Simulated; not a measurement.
# Mn4Ge4Er4, a composed functional: a self-consistent calculation at fixed positions

Program: an electronic-structure code (development build), plane waves with its own PAW datasets. The cell is strained, with displaced atoms. It was generated, and needn't be a real material.

## Input

Lengths are in Å, energies in eV and positions fractional. Keys for the starting density, mixing and convergence are left out.

```yaml
crystal:
  lattice:
    - [6.940951, -0.003813, -0.218196]
    - [-0.002229, 3.934942, 0.001404]
    - [-0.252962, 0.002785, 8.426955]
  atoms:
    - { symbol: Mn, position: [0.116767, 0.253534, 0.064611] }
    - { symbol: Mn, position: [0.374902, 0.800968, 0.574832] }
    - { symbol: Mn, position: [0.629953, 0.259039, 0.46186] }
    - { symbol: Mn, position: [0.843964, 0.803368, 0.939351] }
    - { symbol: Ge, position: [0.286228, 0.185057, 0.396869] }
    - { symbol: Ge, position: [0.19769, 0.767076, 0.851949] }
    - { symbol: Ge, position: [0.783395, 0.253588, 0.113646] }
    - { symbol: Ge, position: [0.728853, 0.692072, 0.647563] }
    - { symbol: Er, position: [0.981377, 0.232652, 0.676223] }
    - { symbol: Er, position: [0.475128, 0.782321, 0.191459] }
    - { symbol: Er, position: [0.546859, 0.274988, 0.810297] }
    - { symbol: Er, position: [0.971412, 0.72273, 0.352658] }
kpoints:
  mp_grid: { grid: [3, 5, 2], shift: [0.0, 0.5, 0.0] }
magnetization:
  spin_polarized: false
scf:
  occupations: { method: fermi_dirac }
  lower_state_search: standard
hamiltonian:
  pseudopotentials: { kind: paw }
  xc: { exchange: r2scan, correlation: pbe }
basis:
  ecutwfc: 500
```

## Result

- Free energy: -81199.4705 eV per cell, -6766.6225 eV per atom (its zero depends on the PAW datasets)
- Energy extrapolated to zero smearing: -81198.6057 eV per cell
- Valence electrons: 204
- k-points at the start of the run: 16
- Spin: not polarised

Electrons near each atom are the smooth valence density's integral over a sphere (radii in Å: Mn 1.40, Ge 1.40, Er 1.40). The spheres may overlap, only waves up to 11 Å⁻¹ are summed, and the values aren't ionic charges.

| Atom | Electrons |
|---|---|
| Mn 1 | 14.23 |
| Mn 2 | 14.57 |
| Mn 3 | 14.48 |
| Mn 4 | 14.52 |
| Ge 5 | 13.35 |
| Ge 6 | 13.04 |
| Ge 7 | 13.26 |
| Ge 8 | 13.54 |
| Er 9 | 20.17 |
| Er 10 | 19.94 |
| Er 11 | 20.11 |
| Er 12 | 19.95 |

Long-wave Fourier components of the smooth valence density, as its integral over the cell times exp(-iG·r), in electrons:

| h k l | d, Å | Re | Im |
|---|---|---|---|
| 0 0 1 | 8.415 | -7.38 | 9.22 |
| 1 0 0 | 6.931 | 1.61 | 11.8 |
| 1 0 -1 | 5.519 | 15.7 | 2.21 |
| 1 0 1 | 5.196 | -0.29 | 4.52 |
| 0 0 2 | 4.207 | -6.84 | -1.98 |
| 0 1 0 | 3.935 | 7.99 | -1.49 |
| 1 0 -2 | 3.699 | -4.77 | -4.47 |
| 0 1 1 | 3.565 | 11.9 | -4.37 |
| 0 1 -1 | 3.564 | -9.49 | 1.32 |
| 1 0 2 | 3.502 | 18.1 | 3.12 |
| 2 0 0 | 3.466 | 17.0 | 4.28 |
| 1 -1 0 | 3.424 | -8.49 | -9.41 |
| 1 1 0 | 3.420 | 4.41 | -11.2 |
| 2 0 -1 | 3.276 | -16.6 | -4.17 |

This state isn't known to be the ground state.
